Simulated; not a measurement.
# S8In4Cd4, a composed functional: a self-consistent calculation at fixed positions

Program: an electronic-structure code (development build), plane waves with its own PAW datasets. The cell is a known structure type with other elements put in, at an estimated volume. It was generated, and needn't be a real material.

## Input

Lengths are in Å, energies in eV and positions fractional. Keys for the starting density, mixing and convergence are left out.

```yaml
crystal:
  lattice:
    - [7.049527, 0.0, 0.0]
    - [0.0, 8.33517, 0.0]
    - [0.0, 0.0, 6.743959]
  atoms:
    - { symbol: S, position: [0.078, 0.108, 0.965] }
    - { symbol: S, position: [0.922, 0.892, 0.465] }
    - { symbol: S, position: [0.422, 0.608, 0.465] }
    - { symbol: S, position: [0.578, 0.392, 0.965] }
    - { symbol: S, position: [0.096, 0.62, 0.019] }
    - { symbol: S, position: [0.904, 0.38, 0.519] }
    - { symbol: S, position: [0.404, 0.12, 0.519] }
    - { symbol: S, position: [0.596, 0.88, 0.019] }
    - { symbol: In, position: [0.067, 0.129, 0.618] }
    - { symbol: In, position: [0.933, 0.871, 0.118] }
    - { symbol: In, position: [0.433, 0.629, 0.118] }
    - { symbol: In, position: [0.567, 0.371, 0.618] }
    - { symbol: Cd, position: [0.409, 0.128, 0.113] }
    - { symbol: Cd, position: [0.591, 0.872, 0.613] }
    - { symbol: Cd, position: [0.091, 0.628, 0.613] }
    - { symbol: Cd, position: [0.909, 0.372, 0.113] }
kpoints:
  mp_grid: { grid: [3, 2, 3], shift: [0.5, 0.0, 0.0] }
magnetization:
  spin_polarized: false
scf:
  occupations: { method: fermi_dirac }
  lower_state_search: "off"
hamiltonian:
  pseudopotentials: { kind: paw }
  xc: { exchange: r2scan, correlation: pbe }
basis:
  ecutwfc: 500
```

## Result

- Free energy: -62770.8888 eV per cell, -3923.1806 eV per atom (its zero depends on the PAW datasets)
- Energy extrapolated to zero smearing: -62770.7740 eV per cell
- Valence electrons: 180
- k-points at the start of the run: 8
- Spin: not polarised

Electrons near each atom are the smooth valence density's integral over a sphere (radii in Å: S 1.32, In 1.40, Cd 1.40). The spheres may overlap, only waves up to 11 Å⁻¹ are summed, and the values aren't ionic charges.

| Atom | Electrons |
|---|---|
| S 1 | 5.51 |
| S 2 | 5.51 |
| S 3 | 5.51 |
| S 4 | 5.51 |
| S 5 | 5.44 |
| S 6 | 5.44 |
| S 7 | 5.44 |
| S 8 | 5.44 |
| In 9 | 11.61 |
| In 10 | 11.61 |
| In 11 | 11.61 |
| In 12 | 11.61 |
| Cd 13 | 18.66 |
| Cd 14 | 18.66 |
| Cd 15 | 18.66 |
| Cd 16 | 18.66 |

Long-wave Fourier components of the smooth valence density, as its integral over the cell times exp(-iG·r), in electrons:

| h k l | d, Å | Re | Im |
|---|---|---|---|
| 1 1 0 | 5.383 | -12.3 | 0.00 |
| 1 -1 0 | 5.383 | -12.3 | 0.00 |
| 0 1 1 | 5.243 | -7.78 | -13.9 |
| 0 1 -1 | 5.243 | 7.78 | -13.9 |
| 1 1 1 | 4.207 | -6.37 | -9.50 |
| 1 1 -1 | 4.207 | 6.37 | -9.50 |
| 1 -1 1 | 4.207 | -6.37 | -9.50 |
| 1 -1 -1 | 4.207 | 6.37 | -9.50 |
| 0 2 0 | 4.168 | 0.07 | 0.00 |
| 1 2 0 | 3.587 | -60.4 | 0.00 |
| 1 -2 0 | 3.587 | 60.4 | 0.00 |
| 2 0 0 | 3.525 | 59.4 | 0.00 |
| 0 0 2 | 3.372 | 35.5 | -87.4 |
| 2 1 0 | 3.246 | 21.2 | 0.00 |

This state isn't known to be the ground state.
